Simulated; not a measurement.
# Cd2Sb4Sr, PBE: a self-consistent calculation at fixed positions

Program: an electronic-structure code (development build), plane waves with its own PAW datasets. The cell is a crystal's, with a point defect. It was generated, and needn't be a real material.

## Input

Lengths are in Å, energies in eV and positions fractional. Keys for the starting density, mixing and convergence are left out.

```yaml
crystal:
  lattice:
    - [6.266928, 3.599325, 0.025376]
    - [-2.076103, 3.577029, 0.017475]
    - [2.095201, 1.235163, 6.487509]
  atoms:
    - { symbol: Cd, position: [0.998247, 0.006072, 0.016788] }
    - { symbol: Cd, position: [0.53789, 0.480432, 0.007331] }
    - { symbol: Sb, position: [0.292902, 0.518932, 0.745645] }
    - { symbol: Sb, position: [0.751561, 0.962689, 0.74502] }
    - { symbol: Sb, position: [0.276247, 0.023224, 0.27068] }
    - { symbol: Sb, position: [0.725091, 0.583034, 0.229015] }
    - { symbol: Sr, position: [0.090868, 0.521944, 0.444631] }
kpoints:
  mp_grid: { grid: [3, 4, 3], shift: [0.5, 0.5, 0.0] }
magnetization:
  spin_polarized: false
scf:
  occupations: { method: cold, width: 0.0217 }
  lower_state_search: "off"
hamiltonian:
  pseudopotentials: { kind: paw }
  xc: pbe
basis:
  ecutwfc: 420
```

## Result

- Free energy: -45986.4915 eV per cell, -6569.4988 eV per atom (its zero depends on the PAW datasets)
- Energy extrapolated to zero smearing: -45986.4916 eV per cell
- Valence electrons: 110
- k-points at the start of the run: 18
- Spin: not polarised

Electrons near each atom are the smooth valence density's integral over a sphere (radii in Å: Cd 1.40, Sb 1.40, Sr 1.40). The spheres may overlap, only waves up to 11 Å⁻¹ are summed, and the values aren't ionic charges.

| Atom | Electrons |
|---|---|
| Cd 1 | 18.78 |
| Cd 2 | 19.04 |
| Sb 3 | 12.99 |
| Sb 4 | 13.05 |
| Sb 5 | 13.40 |
| Sb 6 | 13.17 |
| Sr 7 | 8.51 |

Long-wave Fourier components of the smooth valence density, as its integral over the cell times exp(-iG·r), in electrons:

| h k l | d, Å | Re | Im |
|---|---|---|---|
| 1 0 0 | 6.758 | -0.16 | 0.46 |
| 0 0 1 | 6.479 | 27.7 | -5.34 |
| 1 0 1 | 5.819 | -7.36 | 9.02 |
| 0 1 0 | 4.136 | -4.94 | 6.06 |
| 1 0 -1 | 4.019 | -3.01 | 11.9 |
| 2 0 1 | 3.557 | 19.2 | -5.30 |
| 1 -1 0 | 3.539 | 33.8 | -0.48 |
| 1 1 0 | 3.516 | 20.3 | 1.59 |
| 0 1 1 | 3.499 | 2.72 | -2.81 |
| 0 1 -1 | 3.473 | 2.50 | -1.83 |
| 1 0 2 | 3.434 | 16.5 | 2.33 |
| 2 0 0 | 3.379 | -7.06 | -5.82 |
| 1 1 1 | 3.373 | -3.16 | 1.23 |
| 1 -1 1 | 3.369 | -2.48 | -9.31 |

This state isn't known to be the ground state.
